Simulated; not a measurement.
# C4Rb4Pd2, a composed functional: a self-consistent calculation at fixed positions

Program: an electronic-structure code (development build), plane waves with its own PAW datasets. The cell is strained, with displaced atoms. It was generated, and needn't be a real material.

## Input

Lengths are in Å, energies in eV and positions fractional. Keys for the starting density, mixing and convergence are left out.

```yaml
crystal:
  lattice:
    - [2.698081, 4.764473, 0.052228]
    - [-2.747604, 4.793065, 0.048672]
    - [0.00702, 0.115003, 10.743651]
  atoms:
    - { symbol: C, position: [0.000256, 0.992189, 0.185573] }
    - { symbol: C, position: [0.975435, 0.993166, 0.693998] }
    - { symbol: C, position: [0.016347, 0.997604, 0.305494] }
    - { symbol: C, position: [0.996256, 0.995894, 0.811932] }
    - { symbol: Rb, position: [0.337298, 0.345378, 0.129612] }
    - { symbol: Rb, position: [0.338197, 0.333462, 0.643031] }
    - { symbol: Rb, position: [0.641861, 0.686239, 0.365587] }
    - { symbol: Rb, position: [0.718318, 0.645887, 0.861175] }
    - { symbol: Pd, position: [0.982374, 0.03218, 0.994079] }
    - { symbol: Pd, position: [0.994129, 0.008926, 0.497576] }
kpoints:
  mp_grid: { grid: [4, 4, 2], shift: [0.0, 0.0, 0.5] }
magnetization:
  spin_polarized: false
scf:
  occupations: { method: fermi_dirac }
  lower_state_search: "off"
hamiltonian:
  pseudopotentials: { kind: paw }
  xc: { exchange: r2scan, correlation: pbe }
basis:
  ecutwfc: 500
```

## Result

- Free energy: -28087.5824 eV per cell, -2808.7582 eV per atom (its zero depends on the PAW datasets)
- Energy extrapolated to zero smearing: -28087.5823 eV per cell
- Valence electrons: 88
- k-points at the start of the run: 16
- Spin: not polarised

Electrons near each atom are the smooth valence density's integral over a sphere (radii in Å: C 1.06, Rb 1.40, Pd 1.40). The spheres may overlap, only waves up to 11 Å⁻¹ are summed, and the values aren't ionic charges.

| Atom | Electrons |
|---|---|
| C 1 | 4.17 |
| C 2 | 4.20 |
| C 3 | 4.16 |
| C 4 | 4.28 |
| Rb 5 | 7.48 |
| Rb 6 | 7.48 |
| Rb 7 | 7.48 |
| Rb 8 | 7.48 |
| Pd 9 | 17.56 |
| Pd 10 | 17.42 |

Long-wave Fourier components of the smooth valence density, as its integral over the cell times exp(-iG·r), in electrons:

| h k l | d, Å | Re | Im |
|---|---|---|---|
| 0 0 1 | 10.742 | 0.67 | 1.00 |
| 0 0 2 | 5.371 | 17.3 | 1.59 |
| 1 1 0 | 4.778 | 30.9 | 0.01 |
| 0 1 0 | 4.753 | 30.3 | -3.30 |
| 1 0 0 | 4.710 | 31.6 | 2.81 |
| 1 1 1 | 4.400 | -1.82 | -1.02 |
| 0 1 1 | 4.361 | -0.22 | -3.45 |
| 1 0 1 | 4.332 | 0.08 | 3.39 |
| 1 1 -1 | 4.331 | 1.12 | 1.02 |
| 0 1 -1 | 4.331 | -2.25 | -2.28 |
| 1 0 -1 | 4.295 | 3.33 | -0.62 |
| 1 1 2 | 3.608 | 37.8 | -1.88 |
| 0 0 3 | 3.581 | 0.06 | -0.67 |
| 0 1 2 | 3.576 | 2.62 | -2.06 |

This state isn't known to be the ground state.
